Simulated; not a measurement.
# Fe2Sb4S6Br4, PBE +U: a self-consistent calculation at fixed positions

Program: an electronic-structure code (development build), plane waves with its own PAW datasets. The cell is a known structure type with other elements put in, at an estimated volume. It was generated, and needn't be a real material.

## Input

Lengths are in Å, energies in eV and positions fractional. Keys for the starting density, mixing and convergence are left out.

```yaml
crystal:
  lattice:
    - [0.0, 3.815173, 0.0]
    - [9.949207, -1.907587, 0.0]
    - [-4.367691, 1.907587, -10.069319]
  atoms:
    - { symbol: Fe, position: [0.3494, 0.15202, 0.45322], spin: 4.0 }
    - { symbol: Fe, position: [0.6506, 0.84798, 0.54678], spin: -4.0 }
    - { symbol: Sb, position: [0.04515, 0.3076, 0.2173] }
    - { symbol: Sb, position: [0.95485, 0.6924, 0.7827] }
    - { symbol: Sb, position: [0.70357, 0.31698, 0.90984] }
    - { symbol: Sb, position: [0.29643, 0.68302, 0.09016] }
    - { symbol: S, position: [0.32098, 0.50351, 0.86155] }
    - { symbol: S, position: [0.67902, 0.49649, 0.13845] }
    - { symbol: S, position: [0.09883, 0.1723, 0.97464] }
    - { symbol: S, position: [0.90117, 0.8277, 0.02536] }
    - { symbol: S, position: [0.45991, 0.13546, 0.21564] }
    - { symbol: S, position: [0.54009, 0.86454, 0.78436] }
    - { symbol: Br, position: [0.21239, 0.07395, 0.64917] }
    - { symbol: Br, position: [0.78761, 0.92605, 0.35083] }
    - { symbol: Br, position: [0.89597, 0.3383, 0.54636] }
    - { symbol: Br, position: [0.10403, 0.6617, 0.45364] }
kpoints:
  mp_grid: { grid: [5, 2, 2], shift: [0.0, 0.0, 0.0] }
magnetization:
  spin_polarized: true
scf:
  occupations: { method: fermi_dirac }
hamiltonian:
  pseudopotentials: { kind: paw }
  xc: pbe
  hubbard:
    sites: [{ species: Fe, l: d, u_eff: 4.95 }]
    projectors: all-electron-ortho-atomic
basis:
  ecutwfc: 420
```

## Result

- Free energy: -51446.8795 eV per cell, -3215.4300 eV per atom (its zero depends on the PAW datasets)
- Energy extrapolated to zero smearing: -51446.8794 eV per cell
- Valence electrons: 156
- k-points at the start of the run: 12
- Spin: collinear
- Total spin moment of the cell: about 0.0 μB

Electrons near each atom are the smooth valence density's integral over a sphere (radii in Å: Fe 1.40, Sb 1.40, S 1.32, Br 1.40). The spheres may overlap, only waves up to 11 Å⁻¹ are summed, and the values aren't ionic charges. The spin moments are the program's own, from other spheres that don't overlap.

| Atom | Electrons | Spin moment, μB |
|---|---|---|
| Fe 1 | 14.98 | 3.59 |
| Fe 2 | 14.98 | -3.59 |
| Sb 3 | 12.99 | 0.00 |
| Sb 4 | 12.99 | 0.00 |
| Sb 5 | 12.97 | 0.00 |
| Sb 6 | 12.97 | 0.00 |
| S 7 | 5.33 | 0.00 |
| S 8 | 5.33 | 0.00 |
| S 9 | 5.32 | 0.00 |
| S 10 | 5.32 | 0.00 |
| S 11 | 5.31 | 0.02 |
| S 12 | 5.31 | -0.02 |
| Br 13 | 6.13 | -0.01 |
| Br 14 | 6.13 | 0.01 |
| Br 15 | 6.13 | 0.05 |
| Br 16 | 6.13 | -0.05 |

Long-wave Fourier components of the smooth valence density, as its integral over the cell times exp(-iG·r), in electrons:

| h k l | d, Å | Re | Im |
|---|---|---|---|
| 0 0 1 | 10.069 | 0.61 | 0.00 |
| 0 1 0 | 9.127 | 2.47 | 0.00 |
| 0 1 -1 | 8.702 | -11.0 | 0.00 |
| 0 1 1 | 5.724 | -43.2 | 0.00 |
| 0 1 -2 | 5.412 | -3.85 | 0.00 |
| 0 0 2 | 5.035 | 15.6 | 0.00 |
| 0 2 -1 | 4.966 | -1.94 | 0.00 |
| 0 2 0 | 4.564 | -37.1 | 0.00 |
| 0 2 -2 | 4.351 | -9.28 | 0.00 |
| 0 1 2 | 3.813 | 22.8 | 0.00 |
| 1 0 0 | 3.727 | 3.18 | 0.00 |
| 1 -1 1 | 3.727 | 3.19 | 0.00 |
| 0 1 -3 | 3.657 | -19.7 | 0.00 |
| 0 2 1 | 3.647 | -9.67 | 0.00 |

This state isn't known to be the ground state.
